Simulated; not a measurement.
# Si4Pb2CdS9, PBE: a self-consistent calculation at fixed positions

Program: an electronic-structure code (development build), plane waves with its own PAW datasets. The cell is a known structure type with other elements put in, then strained and with its atoms displaced. It was generated, and needn't be a real material.

## Input

Lengths are in Å, energies in eV and positions fractional. Keys for the starting density, mixing and convergence are left out.

```yaml
crystal:
  lattice:
    - [0.061018, 3.695423, 0.0534]
    - [6.017463, -1.747643, 0.109914]
    - [2.077814, -0.159219, -13.896609]
  atoms:
    - { symbol: Si, position: [0.783999, 0.509761, 0.877062] }
    - { symbol: Si, position: [0.25834, 0.515188, 0.108569] }
    - { symbol: Si, position: [0.488291, 0.717585, 0.561215] }
    - { symbol: Si, position: [0.697017, 0.331446, 0.428335] }
    - { symbol: Pb, position: [0.978891, 0.086351, 0.688236] }
    - { symbol: Pb, position: [0.923115, 0.973178, 0.328309] }
    - { symbol: Cd, position: [0.077948, 0.994493, 0.999824] }
    - { symbol: S, position: [0.64683, 0.307697, 0.045785] }
    - { symbol: S, position: [0.401895, 0.728801, 0.975219] }
    - { symbol: S, position: [0.107246, 0.27181, 0.821202] }
    - { symbol: S, position: [0.845343, 0.772615, 0.159612] }
    - { symbol: S, position: [0.929622, 0.016339, 0.488536] }
    - { symbol: S, position: [0.725319, 0.441774, 0.622055] }
    - { symbol: S, position: [0.320504, 0.55545, 0.379884] }
    - { symbol: S, position: [0.407776, 0.871121, 0.697024] }
    - { symbol: S, position: [0.597004, 0.251001, 0.261497] }
kpoints:
  mp_grid: { grid: [5, 3, 2], shift: [0.0, 0.5, 0.0] }
magnetization:
  spin_polarized: false
scf:
  occupations: { method: fermi_dirac }
  lower_state_search: "off"
hamiltonian:
  pseudopotentials: { kind: paw }
  xc: pbe
basis:
  ecutwfc: 420
```

## Result

- Free energy: -42725.2895 eV per cell, -2670.3306 eV per atom (its zero depends on the PAW datasets)
- Energy extrapolated to zero smearing: -42725.1904 eV per cell
- Valence electrons: 118
- k-points at the start of the run: 16
- Spin: not polarised

Electrons near each atom are the smooth valence density's integral over a sphere (radii in Å: Si 1.40, Pb 1.40, Cd 1.40, S 1.32). The spheres may overlap, only waves up to 11 Å⁻¹ are summed, and the values aren't ionic charges.

| Atom | Electrons |
|---|---|
| Si 1 | 2.94 |
| Si 2 | 3.34 |
| Si 3 | 3.37 |
| Si 4 | 3.29 |
| Pb 5 | 12.57 |
| Pb 6 | 12.25 |
| Cd 7 | 18.84 |
| S 8 | 5.36 |
| S 9 | 5.57 |
| S 10 | 5.49 |
| S 11 | 5.28 |
| S 12 | 5.59 |
| S 13 | 5.35 |
| S 14 | 5.34 |
| S 15 | 5.77 |
| S 16 | 5.33 |

Long-wave Fourier components of the smooth valence density, as its integral over the cell times exp(-iG·r), in electrons:

| h k l | d, Å | Re | Im |
|---|---|---|---|
| 0 0 1 | 13.936 | 7.26 | -0.45 |
| 0 0 2 | 6.968 | 8.00 | -1.67 |
| 0 1 0 | 5.999 | 28.1 | -4.27 |
| 0 1 1 | 5.781 | 10.5 | 3.89 |
| 0 1 -1 | 5.274 | -0.61 | 1.36 |
| 0 1 2 | 4.859 | 4.13 | 7.11 |
| 0 0 3 | 4.645 | 36.5 | -5.43 |
| 0 1 -2 | 4.287 | 2.28 | 6.22 |
| 0 1 3 | 3.920 | 24.4 | -2.90 |
| 1 0 0 | 3.566 | 23.0 | 2.59 |
| 1 -1 0 | 3.494 | 25.2 | 2.31 |
| 0 0 4 | 3.484 | 10.3 | 1.65 |
| 0 1 -3 | 3.467 | 27.5 | 2.28 |
| 1 0 1 | 3.464 | 10.9 | -7.84 |

This state isn't known to be the ground state.
